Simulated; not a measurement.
# Pd4I2Ca4, r2SCAN: a self-consistent calculation at fixed positions

Program: an electronic-structure code (development build), plane waves with its own PAW datasets. The cell is a known structure type with other elements put in, at an estimated volume. It was generated, and needn't be a real material.

## Input

Lengths are in Å, energies in eV and positions fractional. Keys for the starting density, mixing and convergence are left out.

```yaml
crystal:
  lattice:
    - [-5.354794, 0.0, 2.974276]
    - [0.0, 0.0, 5.948551]
    - [0.0, 8.193468, 2.974276]
  atoms:
    - { symbol: Pd, position: [0.82116, 0.56043, 0.25272] }
    - { symbol: Pd, position: [0.17884, 0.63431, 0.74728] }
    - { symbol: Pd, position: [0.67884, 0.63159, 0.75272] }
    - { symbol: Pd, position: [0.32116, 0.06315, 0.24728] }
    - { symbol: I, position: [0.0, 0.3574, 0.0] }
    - { symbol: I, position: [0.5, 0.6074, 0.5] }
    - { symbol: Ca, position: [0.83136, 0.97979, 0.40606] }
    - { symbol: Ca, position: [0.16864, 0.21721, 0.59394] }
    - { symbol: Ca, position: [0.66864, 0.06115, 0.90606] }
    - { symbol: Ca, position: [0.33136, 0.63585, 0.09394] }
kpoints:
  mp_grid: { grid: [4, 4, 3], shift: [0.5, 0.0, 0.0] }
magnetization:
  spin_polarized: false
scf:
  occupations: { method: fermi_dirac, width: 0.0711 }
  lower_state_search: "off"
hamiltonian:
  pseudopotentials: { kind: paw }
  xc: r2scan
basis:
  ecutwfc: 500
```

## Result

- Free energy: -50290.6360 eV per cell, -5029.0636 eV per atom (its zero depends on the PAW datasets)
- Energy extrapolated to zero smearing: -50290.5837 eV per cell
- Valence electrons: 146
- k-points at the start of the run: 16
- Spin: not polarised

Electrons near each atom are the smooth valence density's integral over a sphere (radii in Å: Pd 1.40, I 1.40, Ca 1.40). The spheres may overlap, only waves up to 11 Å⁻¹ are summed, and the values aren't ionic charges.

| Atom | Electrons |
|---|---|
| Pd 1 | 17.30 |
| Pd 2 | 17.30 |
| Pd 3 | 17.30 |
| Pd 4 | 17.30 |
| I 5 | 15.19 |
| I 6 | 15.19 |
| Ca 7 | 8.32 |
| Ca 8 | 8.32 |
| Ca 9 | 8.32 |
| Ca 10 | 8.32 |

Long-wave Fourier components of the smooth valence density, as its integral over the cell times exp(-iG·r), in electrons:

| h k l | d, Å | Re | Im |
|---|---|---|---|
| 0 1 0 | 4.957 | -28.5 | 16.8 |
| 0 1 1 | 4.957 | -16.8 | -28.5 |
| 1 1 0 | 4.957 | -16.8 | -28.5 |
| 1 1 1 | 4.957 | -28.5 | 16.8 |
| 1 0 1 | 4.482 | 13.8 | 0.00 |
| 1 0 -1 | 4.482 | 13.8 | 0.00 |
| 0 0 2 | 4.097 | -21.5 | 0.00 |
| 0 1 2 | 3.766 | 5.04 | -9.68 |
| 0 1 -1 | 3.766 | 9.68 | 5.04 |
| 1 1 2 | 3.766 | 9.68 | 5.04 |
| 1 1 -1 | 3.766 | 5.04 | -9.68 |
| 1 0 2 | 3.254 | -20.5 | 0.00 |
| 1 0 -2 | 3.254 | 20.5 | 0.00 |
| 1 -1 0 | 3.009 | 2.60 | 5.52 |

This state isn't known to be the ground state.
